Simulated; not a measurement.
# Pb3Tm, PBE +U: a self-consistent calculation at fixed positions

Program: an electronic-structure code (development build), plane waves with its own PAW datasets. The cell is a known structure type with other elements put in, at an estimated volume. It was generated, and needn't be a real material.

## Input

Lengths are in Å, energies in eV and positions fractional. Keys for the starting density, mixing and convergence are left out.

```yaml
crystal:
  lattice:
    - [4.676492, 0.0, 0.0]
    - [0.0, 4.676492, 0.0]
    - [0.0, 0.0, 4.676492]
  atoms:
    - { symbol: Pb, position: [0.0, 0.5, 0.5] }
    - { symbol: Pb, position: [0.5, 0.0, 0.5] }
    - { symbol: Pb, position: [0.5, 0.5, 0.0] }
    - { symbol: Tm, position: [0.0, 0.0, 0.0] }
kpoints:
  mp_grid: { grid: [4, 4, 4], shift: [0.0, 0.0, 0.0] }
magnetization:
  spin_polarized: false
scf:
  occupations: { method: tetrahedron }
hamiltonian:
  pseudopotentials: { kind: paw }
  xc: pbe
  hubbard:
    projectors: all-electron-ortho-atomic
    sites: [{ species: Tm, l: f, u_eff: 2.4 }]
basis:
  ecutwfc: 420
```

## Result

- Free energy: -48630.3082 eV per cell, -12157.5771 eV per atom (its zero depends on the PAW datasets)
- Valence electrons: 65
- k-points at the start of the run: 36 (the crystal's symmetry wasn't imposed)
- Spin: not polarised

Electrons near each atom are the smooth valence density's integral over a sphere (radii in Å: Pb 1.40, Tm 1.40). The spheres may overlap, only waves up to 11 Å⁻¹ are summed, and the values aren't ionic charges.

| Atom | Electrons |
|---|---|
| Pb 1 | 12.10 |
| Pb 2 | 12.11 |
| Pb 3 | 12.11 |
| Tm 4 | 21.00 |

Eigenvalues of the Hubbard occupation matrices (for one spin):

- Tm 4 4f: 0.62 0.94 0.94 0.99 0.99 0.99 0.99

Long-wave Fourier components of the smooth valence density, as its integral over the cell times exp(-iG·r), in electrons:

| h k l | d, Å | Re | Im |
|---|---|---|---|
| 0 0 1 | 4.676 | 8.69 | 0.00 |
| 0 1 0 | 4.676 | 8.69 | 0.00 |
| 1 0 0 | 4.676 | 8.69 | 0.00 |
| 0 1 1 | 3.307 | 8.40 | 0.00 |
| 0 1 -1 | 3.307 | 8.40 | 0.00 |
| 1 0 1 | 3.307 | 8.41 | 0.00 |
| 1 0 -1 | 3.307 | 8.41 | 0.00 |
| 1 1 0 | 3.307 | 8.41 | 0.00 |
| 1 -1 0 | 3.307 | 8.41 | 0.00 |
| 1 1 1 | 2.700 | 34.7 | 0.00 |
| 1 1 -1 | 2.700 | 34.7 | 0.00 |
| 1 -1 1 | 2.700 | 34.7 | 0.00 |
| 1 -1 -1 | 2.700 | 34.7 | 0.00 |
| 0 0 2 | 2.338 | 29.8 | 0.00 |

This state isn't known to be the ground state.
